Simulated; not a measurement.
# Pd3Ag, r2SCAN: a self-consistent calculation at fixed positions

Program: an electronic-structure code (development build), plane waves with its own PAW datasets. The cell is a known structure type with other elements put in, then strained and with its atoms displaced. It was generated, and needn't be a real material.

## Input

Lengths are in Å, energies in eV and positions fractional. Keys for the starting density, mixing and convergence are left out.

```yaml
crystal:
  lattice:
    - [3.875953, 0.120414, 0.03202]
    - [0.120414, 3.866075, 0.012179]
    - [0.03202, 0.012179, 3.840561]
  atoms:
    - { symbol: Pd, position: [0.006906, 0.494356, 0.510509] }
    - { symbol: Pd, position: [0.485381, 0.017019, 0.507905] }
    - { symbol: Pd, position: [0.500779, 0.487937, 0.988717] }
    - { symbol: Ag, position: [0.998544, 0.005443, 0.962245] }
kpoints:
  mp_grid: { grid: [5, 5, 5], shift: [0.0, 0.0, 0.0] }
magnetization:
  spin_polarized: false
scf:
  occupations: { method: cold, width: 0.2897 }
  lower_state_search: "off"
hamiltonian:
  pseudopotentials: { kind: paw }
  xc: r2scan
basis:
  ecutwfc: 500
```

## Result

- Free energy: -28560.6856 eV per cell, -7140.1714 eV per atom (its zero depends on the PAW datasets)
- Energy extrapolated to zero smearing: -28560.6924 eV per cell
- Valence electrons: 73
- k-points at the start of the run: 63
- Spin: not polarised

Electrons near each atom are the smooth valence density's integral over a sphere (radii in Å: Pd 1.40, Ag 1.40). The spheres may overlap, only waves up to 11 Å⁻¹ are summed, and the values aren't ionic charges.

| Atom | Electrons |
|---|---|
| Pd 1 | 17.51 |
| Pd 2 | 17.51 |
| Pd 3 | 17.48 |
| Ag 4 | 18.43 |

Long-wave Fourier components of the smooth valence density, as its integral over the cell times exp(-iG·r), in electrons:

| h k l | d, Å | Re | Im |
|---|---|---|---|
| 1 0 0 | 3.870 | 1.01 | -1.66 |
| 0 1 0 | 3.860 | 0.92 | -3.50 |
| 0 0 1 | 3.840 | 0.57 | 6.00 |
| 1 1 0 | 2.822 | 0.94 | 0.74 |
| 1 0 1 | 2.748 | 0.69 | 3.81 |
| 0 1 1 | 2.730 | 0.97 | 2.15 |
| 0 1 -1 | 2.715 | 0.50 | -1.49 |
| 1 0 -1 | 2.704 | 0.59 | -0.56 |
| 1 -1 0 | 2.652 | 1.16 | -1.60 |
| 1 1 1 | 2.292 | 36.3 | 2.11 |
| 1 1 -1 | 2.257 | 35.6 | -1.71 |
| 1 -1 1 | 2.190 | 34.1 | 2.55 |
| 1 -1 -1 | 2.175 | 33.8 | -1.11 |
| 2 0 0 | 1.935 | 29.0 | 0.75 |

This state isn't known to be the ground state.
